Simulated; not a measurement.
# Hf2Te2Ge2, PBE: a self-consistent calculation at fixed positions

Program: an electronic-structure code (development build), plane waves with its own PAW datasets. The cell is strained, with displaced atoms. It was generated, and needn't be a real material.

## Input

Lengths are in Å, energies in eV and positions fractional. Keys for the starting density, mixing and convergence are left out.

```yaml
crystal:
  lattice:
    - [3.832099, 0.012205, 0.029196]
    - [0.012205, 3.81416, -0.010137]
    - [0.064126, -0.022264, 8.44121]
  atoms:
    - { symbol: Hf, position: [0.014103, 0.517522, 0.219574] }
    - { symbol: Hf, position: [0.528029, 0.049501, 0.750784] }
    - { symbol: Te, position: [0.016894, 0.530425, 0.619633] }
    - { symbol: Te, position: [0.47958, 0.994943, 0.374955] }
    - { symbol: Ge, position: [0.031341, 0.988214, 0.016062] }
    - { symbol: Ge, position: [0.481074, 0.496123, 0.00828] }
kpoints:
  mp_grid: { grid: [5, 5, 2], shift: [0.0, 0.0, 0.0] }
magnetization:
  spin_polarized: false
scf:
  occupations: { method: cold, width: 0.0421 }
  lower_state_search: "off"
hamiltonian:
  pseudopotentials: { kind: paw }
  xc: pbe
basis:
  ecutwfc: 420
```

## Result

- Free energy: -53995.3100 eV per cell, -8999.2183 eV per atom (its zero depends on the PAW datasets)
- Energy extrapolated to zero smearing: -53995.3097 eV per cell
- Valence electrons: 112
- k-points at the start of the run: 26
- Spin: not polarised

Electrons near each atom are the smooth valence density's integral over a sphere (radii in Å: Hf 1.40, Te 1.40, Ge 1.40). The spheres may overlap, only waves up to 11 Å⁻¹ are summed, and the values aren't ionic charges.

| Atom | Electrons |
|---|---|
| Hf 1 | 24.24 |
| Hf 2 | 23.95 |
| Te 3 | 14.30 |
| Te 4 | 14.24 |
| Ge 5 | 13.31 |
| Ge 6 | 13.30 |

Long-wave Fourier components of the smooth valence density, as its integral over the cell times exp(-iG·r), in electrons:

| h k l | d, Å | Re | Im |
|---|---|---|---|
| 0 0 1 | 8.440 | 9.93 | -1.95 |
| 0 0 2 | 4.220 | -16.8 | -11.0 |
| 1 0 0 | 3.832 | 0.19 | -4.37 |
| 0 1 0 | 3.814 | -0.73 | -0.86 |
| 1 0 1 | 3.509 | -2.38 | -25.0 |
| 0 1 -1 | 3.483 | -10.3 | -22.3 |
| 1 0 -1 | 3.469 | 8.56 | 21.3 |
| 0 1 1 | 3.469 | 3.33 | 20.6 |
| 1 0 2 | 2.859 | 0.48 | -29.8 |
| 0 1 -2 | 2.837 | -3.55 | -19.2 |
| 0 1 2 | 2.822 | 1.04 | 27.1 |
| 1 0 -2 | 2.816 | 2.23 | 20.4 |
| 0 0 3 | 2.813 | 20.5 | -6.30 |
| 1 1 0 | 2.712 | -28.6 | 12.1 |

This state isn't known to be the ground state.
